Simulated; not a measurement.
# F2O2KS, BLYP: a self-consistent calculation at fixed positions

Program: an electronic-structure code (development build), plane waves with its own PAW datasets. The cell is a known structure type with other elements put in, at an estimated volume. It was generated, and needn't be a real material.

## Input

Lengths are in Å, energies in eV and positions fractional. Keys for the starting density, mixing and convergence are left out.

```yaml
crystal:
  lattice:
    - [1.283353, -3.920618, 0.0]
    - [0.0, 2.17035, -3.508253]
    - [5.347044, 3.920618, 0.0]
  atoms:
    - { symbol: F, position: [0.356, 0.644, 0.068] }
    - { symbol: F, position: [0.644, 0.356, 0.932] }
    - { symbol: O, position: [0.102, 0.898, 0.306] }
    - { symbol: O, position: [0.898, 0.102, 0.694] }
    - { symbol: K, position: [0.5, 0.5, 0.5] }
    - { symbol: S, position: [0.0, 0.0, 0.0] }
kpoints:
  mp_grid: { grid: [5, 5, 3], shift: [0.5, 0.5, 0.0] }
magnetization:
  spin_polarized: false
scf:
  occupations: { method: fermi_dirac }
  lower_state_search: "off"
hamiltonian:
  pseudopotentials: { kind: paw }
  xc: blyp
basis:
  ecutwfc: 420
```

## Result

- Free energy: -5203.6864 eV per cell, -867.2811 eV per atom (its zero depends on the PAW datasets)
- Energy extrapolated to zero smearing: -5203.6070 eV per cell
- Valence electrons: 41
- k-points at the start of the run: 24
- Spin: not polarised

Electrons near each atom are the smooth valence density's integral over a sphere (radii in Å: F 0.96, O 0.95, K 1.40, S 1.32). The spheres may overlap, only waves up to 11 Å⁻¹ are summed, and the values aren't ionic charges.

| Atom | Electrons |
|---|---|
| F 1 | 6.55 |
| F 2 | 6.55 |
| O 3 | 5.41 |
| O 4 | 5.41 |
| K 5 | 7.90 |
| S 6 | 4.84 |

Long-wave Fourier components of the smooth valence density, as its integral over the cell times exp(-iG·r), in electrons:

| h k l | d, Å | Re | Im |
|---|---|---|---|
| 0 0 1 | 6.188 | 5.25 | 0.00 |
| 0 1 0 | 3.508 | -2.50 | 0.00 |
| 1 0 0 | 3.508 | -2.50 | 0.00 |
| 1 -1 -1 | 3.508 | -2.50 | 0.00 |
| 1 -1 0 | 3.334 | 8.17 | 0.00 |
| 0 1 1 | 3.334 | 8.17 | 0.00 |
| 1 0 -1 | 3.334 | 8.17 | 0.00 |
| 0 0 2 | 3.094 | 7.82 | 0.00 |
| 1 -1 -2 | 2.831 | -9.58 | 0.00 |
| 0 1 -1 | 2.831 | -9.58 | 0.00 |
| 1 0 1 | 2.831 | -9.58 | 0.00 |
| 1 -1 1 | 2.574 | -8.65 | 0.00 |
| 0 1 2 | 2.574 | -8.65 | 0.00 |
| 1 0 -2 | 2.574 | -8.65 | 0.00 |

This state isn't known to be the ground state.
